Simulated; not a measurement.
# Se4CdIn2, a composed functional: a self-consistent calculation at fixed positions

Program: an electronic-structure code (development build), plane waves with its own PAW datasets. The cell is a known structure type with other elements put in, at an estimated volume. It was generated, and needn't be a real material.

## Input

Lengths are in Å, energies in eV and positions fractional. Keys for the starting density, mixing and convergence are left out.

```yaml
crystal:
  lattice:
    - [0.0, 6.183224, 0.0]
    - [6.183224, 0.0, 0.0]
    - [3.091612, 3.091612, -5.734262]
  atoms:
    - { symbol: Se, position: [0.37, 0.38, 0.74] }
    - { symbol: Se, position: [0.62, 0.11, 0.26] }
    - { symbol: Se, position: [0.89, 0.88, 0.74] }
    - { symbol: Se, position: [0.12, 0.63, 0.26] }
    - { symbol: Cd, position: [0.5, 0.5, 0.0] }
    - { symbol: In, position: [0.75, 0.25, 0.5] }
    - { symbol: In, position: [0.0, 0.0, 0.0] }
kpoints:
  mp_grid: { grid: [4, 4, 3], shift: [0.5, 0.5, 0.5] }
magnetization:
  spin_polarized: false
scf:
  occupations: { method: fermi_dirac }
  lower_state_search: "off"
hamiltonian:
  pseudopotentials: { kind: paw }
  xc: { exchange: pbe, correlation: vwn5 }
basis:
  ecutwfc: 420
```

## Result

- Free energy: -41653.6689 eV per cell, -5950.5241 eV per atom (its zero depends on the PAW datasets)
- Energy extrapolated to zero smearing: -41653.6689 eV per cell
- Valence electrons: 110
- k-points at the start of the run: 24
- Spin: not polarised

Electrons near each atom are the smooth valence density's integral over a sphere (radii in Å: Se 1.40, Cd 1.40, In 1.40). The spheres may overlap, only waves up to 11 Å⁻¹ are summed, and the values aren't ionic charges.

| Atom | Electrons |
|---|---|
| Se 1 | 15.05 |
| Se 2 | 15.05 |
| Se 3 | 15.05 |
| Se 4 | 15.05 |
| Cd 5 | 18.71 |
| In 6 | 11.49 |
| In 7 | 11.49 |

Long-wave Fourier components of the smooth valence density, as its integral over the cell times exp(-iG·r), in electrons:

| h k l | d, Å | Re | Im |
|---|---|---|---|
| 0 0 1 | 5.734 | 14.0 | 0.00 |
| 0 1 0 | 5.443 | -5.55 | -9.24 |
| 0 1 1 | 5.443 | -5.55 | 9.24 |
| 1 0 0 | 5.443 | -5.55 | 9.24 |
| 1 0 1 | 5.443 | -5.55 | -9.24 |
| 1 1 1 | 4.372 | 16.1 | 0.00 |
| 1 -1 0 | 4.372 | 16.1 | 0.00 |
| 1 1 0 | 3.477 | 31.6 | 47.6 |
| 1 1 2 | 3.477 | 31.6 | -47.6 |
| 1 -1 1 | 3.477 | 31.6 | 47.6 |
| 1 -1 -1 | 3.477 | 31.6 | -47.6 |
| 0 1 2 | 3.252 | -7.27 | -8.80 |
| 0 1 -1 | 3.252 | -7.27 | 8.80 |
| 1 0 2 | 3.252 | -7.27 | 8.80 |

This state isn't known to be the ground state.
